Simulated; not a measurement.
# HgSe4Cd, r2SCAN: a self-consistent calculation at fixed positions

Program: an electronic-structure code (development build), plane waves with its own PAW datasets. The cell is a known structure type with other elements put in, at an estimated volume. It was generated, and needn't be a real material.

## Input

Lengths are in Å, energies in eV and positions fractional. Keys for the starting density, mixing and convergence are left out.

```yaml
crystal:
  lattice:
    - [0.0, 0.0, 4.599209]
    - [6.096873, -6.096873, 2.299605]
    - [6.096873, 6.096873, -2.299605]
  atoms:
    - { symbol: Hg, position: [0.0, 0.0, 0.0] }
    - { symbol: Se, position: [0.424, 0.014, 0.282] }
    - { symbol: Se, position: [0.562, 0.282, 0.986] }
    - { symbol: Se, position: [0.156, 0.986, 0.718] }
    - { symbol: Se, position: [0.858, 0.718, 0.014] }
    - { symbol: Cd, position: [0.75, 0.5, 0.5] }
kpoints:
  mp_grid: { grid: [4, 2, 2], shift: [0.0, 0.5, 0.5] }
magnetization:
  spin_polarized: false
scf:
  occupations: { method: fermi_dirac, width: 0.0291 }
  lower_state_search: "off"
hamiltonian:
  pseudopotentials: { kind: paw }
  xc: r2scan
basis:
  ecutwfc: 500
```

## Result

- Free energy: -44000.0010 eV per cell, -7333.3335 eV per atom (its zero depends on the PAW datasets)
- Energy extrapolated to zero smearing: -43999.9593 eV per cell
- Valence electrons: 104
- k-points at the start of the run: 8
- Spin: not polarised

Electrons near each atom are the smooth valence density's integral over a sphere (radii in Å: Hg 1.40, Se 1.40, Cd 1.40). The spheres may overlap, only waves up to 11 Å⁻¹ are summed, and the values aren't ionic charges.

| Atom | Electrons |
|---|---|
| Hg 1 | 18.42 |
| Se 2 | 14.55 |
| Se 3 | 14.55 |
| Se 4 | 14.55 |
| Se 5 | 14.55 |
| Cd 6 | 18.51 |

Long-wave Fourier components of the smooth valence density, as its integral over the cell times exp(-iG·r), in electrons:

| h k l | d, Å | Re | Im |
|---|---|---|---|
| 0 0 1 | 8.622 | 24.1 | 0.00 |
| 0 1 0 | 8.622 | 24.1 | 0.00 |
| 0 1 1 | 6.097 | 23.9 | 0.00 |
| 0 1 -1 | 6.097 | 23.9 | 0.00 |
| 0 0 2 | 4.311 | 33.3 | 0.00 |
| 0 2 0 | 4.311 | 33.3 | 0.00 |
| 1 0 0 | 4.303 | 7.43 | 14.4 |
| 1 0 -1 | 4.303 | 7.43 | -14.4 |
| 1 1 0 | 4.303 | 7.43 | -14.4 |
| 1 1 -1 | 4.303 | 7.43 | 14.4 |
| 0 1 -2 | 3.856 | -33.3 | 0.00 |
| 0 2 -1 | 3.856 | -23.2 | 0.00 |
| 0 1 2 | 3.856 | -23.2 | 0.00 |
| 0 2 1 | 3.856 | -33.3 | 0.00 |

This state isn't known to be the ground state.
